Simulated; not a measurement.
# Rh4Sb4, PBE: a self-consistent calculation at fixed positions

Program: an electronic-structure code (development build), plane waves with its own PAW datasets. The cell is strained, with displaced atoms. It was generated, and needn't be a real material.

## Input

Lengths are in Å, energies in eV and positions fractional. Keys for the starting density, mixing and convergence are left out.

```yaml
crystal:
  lattice:
    - [6.098721, -0.046444, -0.167582]
    - [-0.030037, 3.7113, -0.070289]
    - [-0.177471, -0.115099, 6.548636]
  atoms:
    - { symbol: Rh, position: [0.028411, 0.20313, 0.179568] }
    - { symbol: Rh, position: [0.4845, 0.765353, 0.69738] }
    - { symbol: Rh, position: [0.506485, 0.22597, 0.28774] }
    - { symbol: Rh, position: [0.032204, 0.760672, 0.770884] }
    - { symbol: Sb, position: [0.191938, 0.261806, 0.590381] }
    - { symbol: Sb, position: [0.327722, 0.751239, 0.099515] }
    - { symbol: Sb, position: [0.739705, 0.237673, 0.942611] }
    - { symbol: Sb, position: [0.799936, 0.717445, 0.396635] }
kpoints:
  mp_grid: { grid: [3, 5, 3], shift: [0.0, 0.0, 0.0] }
magnetization:
  spin_polarized: false
scf:
  occupations: { method: fermi_dirac }
  lower_state_search: "off"
hamiltonian:
  pseudopotentials: { kind: paw }
  xc: pbe
basis:
  ecutwfc: 420
```

## Result

- Free energy: -51550.9867 eV per cell, -6443.8733 eV per atom (its zero depends on the PAW datasets)
- Energy extrapolated to zero smearing: -51550.9362 eV per cell
- Valence electrons: 128
- k-points at the start of the run: 23
- Spin: not polarised

Electrons near each atom are the smooth valence density's integral over a sphere (radii in Å: Rh 1.40, Sb 1.40). The spheres may overlap, only waves up to 11 Å⁻¹ are summed, and the values aren't ionic charges.

| Atom | Electrons |
|---|---|
| Rh 1 | 16.61 |
| Rh 2 | 16.28 |
| Rh 3 | 16.65 |
| Rh 4 | 16.56 |
| Sb 5 | 13.44 |
| Sb 6 | 13.44 |
| Sb 7 | 13.35 |
| Sb 8 | 13.23 |

Long-wave Fourier components of the smooth valence density, as its integral over the cell times exp(-iG·r), in electrons:

| h k l | d, Å | Re | Im |
|---|---|---|---|
| 0 0 1 | 6.538 | 1.39 | -2.95 |
| 1 0 0 | 6.091 | 1.21 | -4.89 |
| 1 0 -1 | 4.584 | -0.92 | -2.74 |
| 1 0 1 | 4.339 | 8.48 | 6.07 |
| 0 1 0 | 3.709 | 5.60 | 0.41 |
| 0 1 -1 | 3.279 | 27.3 | -3.00 |
| 0 0 2 | 3.269 | -21.1 | -10.0 |
| 1 -1 0 | 3.192 | -1.81 | 2.58 |
| 0 1 1 | 3.176 | -19.5 | -6.66 |
| 1 1 0 | 3.144 | 2.33 | -5.05 |
| 2 0 0 | 3.046 | 14.0 | -1.29 |
| 1 0 -2 | 2.949 | 31.6 | 7.11 |
| 1 1 -1 | 2.902 | 29.3 | -5.16 |
| 1 -1 1 | 2.872 | -26.8 | 0.80 |

This state isn't known to be the ground state.
